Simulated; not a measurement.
# BaTiO3, PBEsol: a self-consistent calculation at fixed positions

Program: an electronic-structure code (development build), plane waves with its own PAW datasets. The cell matches entry 9014179 of the Crystallography Open Database, at 1.005 times its volume per atom.

## Input

Lengths are in Å, energies in eV and positions fractional. Keys for the starting density, mixing and convergence are left out.

```yaml
crystal:
  lattice:
    - [4.0129071, 0.0, 0.0]
    - [0.01078938, 4.01289709, 0.0]
    - [0.01078938, 0.01075932, 4.01287705]
  atoms:
    - { symbol: Ba, position: [0.0, 0.0, 0.0] }
    - { symbol: Ti, position: [0.4864, 0.4864, 0.4864] }
    - { symbol: O, position: [0.5093, 0.5093, 0.0181] }
    - { symbol: O, position: [0.0181, 0.5093, 0.5093] }
    - { symbol: O, position: [0.5093, 0.0181, 0.5093] }
kpoints:
  mp_grid: { grid: [5, 5, 5], shift: [0.0, 0.0, 0.0] }
magnetization:
  spin_polarized: false
scf:
  occupations: { method: fermi_dirac }
  lower_state_search: "off"
hamiltonian:
  pseudopotentials: { kind: paw }
  xc: pbesol
basis:
  ecutwfc: 420
```

## Result

- Free energy: -10027.4744 eV per cell, -2005.4949 eV per atom (its zero depends on the PAW datasets)
- Energy extrapolated to zero smearing: -10027.4744 eV per cell
- Valence electrons: 40
- k-points at the start of the run: 19
- Spin: not polarised

Electrons near each atom are the smooth valence density's integral over a sphere (radii in Å: Ba 1.40, Ti 1.40, O 0.95). The spheres may overlap, only waves up to 11 Å⁻¹ are summed, and the values aren't ionic charges.

| Atom | Electrons |
|---|---|
| Ba 1 | 7.44 |
| Ti 2 | 11.91 |
| O 3 | 5.69 |
| O 4 | 5.69 |
| O 5 | 5.69 |

Long-wave Fourier components of the smooth valence density, as its integral over the cell times exp(-iG·r), in electrons:

| h k l | d, Å | Re | Im |
|---|---|---|---|
| 1 0 0 | 4.013 | -8.51 | -0.74 |
| 0 0 1 | 4.013 | -8.51 | -0.74 |
| 0 1 0 | 4.013 | -8.51 | -0.74 |
| 1 0 1 | 2.841 | 5.60 | 2.20 |
| 1 1 0 | 2.841 | 5.60 | 2.20 |
| 0 1 1 | 2.841 | 5.60 | 2.20 |
| 1 0 -1 | 2.834 | 5.58 | 0.00 |
| 1 -1 0 | 2.834 | 5.58 | 0.00 |
| 0 1 -1 | 2.834 | 5.58 | 0.00 |
| 1 1 1 | 2.323 | 6.92 | -4.00 |
| 1 1 -1 | 2.315 | 6.96 | -1.34 |
| 1 -1 1 | 2.315 | 6.96 | -1.34 |
| 1 -1 -1 | 2.315 | 6.96 | 1.34 |
| 2 0 0 | 2.006 | 14.6 | -0.60 |

This state isn't known to be the ground state.
